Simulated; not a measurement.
# PrS, PBE: a self-consistent calculation at fixed positions

Program: an electronic-structure code (development build), plane waves with its own PAW datasets. The cell is a known structure type with other elements put in, then strained and with its atoms displaced. It was generated, and needn't be a real material.

## Input

Lengths are in Å, energies in eV and positions fractional. Keys for the starting density, mixing and convergence are left out.

```yaml
crystal:
  lattice:
    - [-0.006695, 2.833638, 2.82256]
    - [2.829664, -0.002427, 2.818293]
    - [2.829441, 2.829147, -0.002204]
  atoms:
    - { symbol: Pr, position: [0.959968, 0.011718, 0.994214] }
    - { symbol: S, position: [0.444409, 0.54703, 0.558633] }
kpoints:
  mp_grid: { grid: [6, 6, 6], shift: [0.0, 0.0, 0.0] }
magnetization:
  spin_polarized: false
scf:
  occupations: { method: fermi_dirac }
  lower_state_search: "off"
hamiltonian:
  pseudopotentials: { kind: paw }
  xc: pbe
basis:
  ecutwfc: 420
```

## Result

- Free energy: -7840.0683 eV per cell, -3920.0342 eV per atom (its zero depends on the PAW datasets)
- Energy extrapolated to zero smearing: -7839.8774 eV per cell
- Valence electrons: 19
- k-points at the start of the run: 112
- Spin: not polarised

Electrons near each atom are the smooth valence density's integral over a sphere (radii in Å: Pr 1.40, S 1.32). The spheres may overlap, only waves up to 11 Å⁻¹ are summed, and the values aren't ionic charges.

| Atom | Electrons |
|---|---|
| Pr 1 | 10.55 |
| S 2 | 5.54 |

Long-wave Fourier components of the smooth valence density, as its integral over the cell times exp(-iG·r), in electrons:

| h k l | d, Å | Re | Im |
|---|---|---|---|
| 1 0 0 | 3.273 | 3.23 | 0.52 |
| 0 1 0 | 3.266 | 3.36 | 0.44 |
| 0 0 1 | 3.266 | 3.45 | 1.35 |
| 1 1 1 | 3.262 | 3.25 | 2.31 |
| 0 1 1 | 2.833 | 7.00 | -1.66 |
| 1 0 1 | 2.833 | 7.32 | 1.41 |
| 1 1 0 | 2.821 | 7.39 | 1.03 |
| 1 -1 0 | 2.006 | 2.94 | 1.27 |
| 1 0 -1 | 2.001 | 2.96 | 1.06 |
| 1 1 2 | 2.001 | 2.96 | 0.07 |
| 2 1 1 | 2.000 | 2.99 | 1.11 |
| 0 1 -1 | 1.998 | 3.21 | -0.20 |
| 1 2 1 | 1.997 | 3.03 | -0.14 |
| 1 -1 -1 | 1.710 | 1.16 | 0.20 |

This state isn't known to be the ground state.
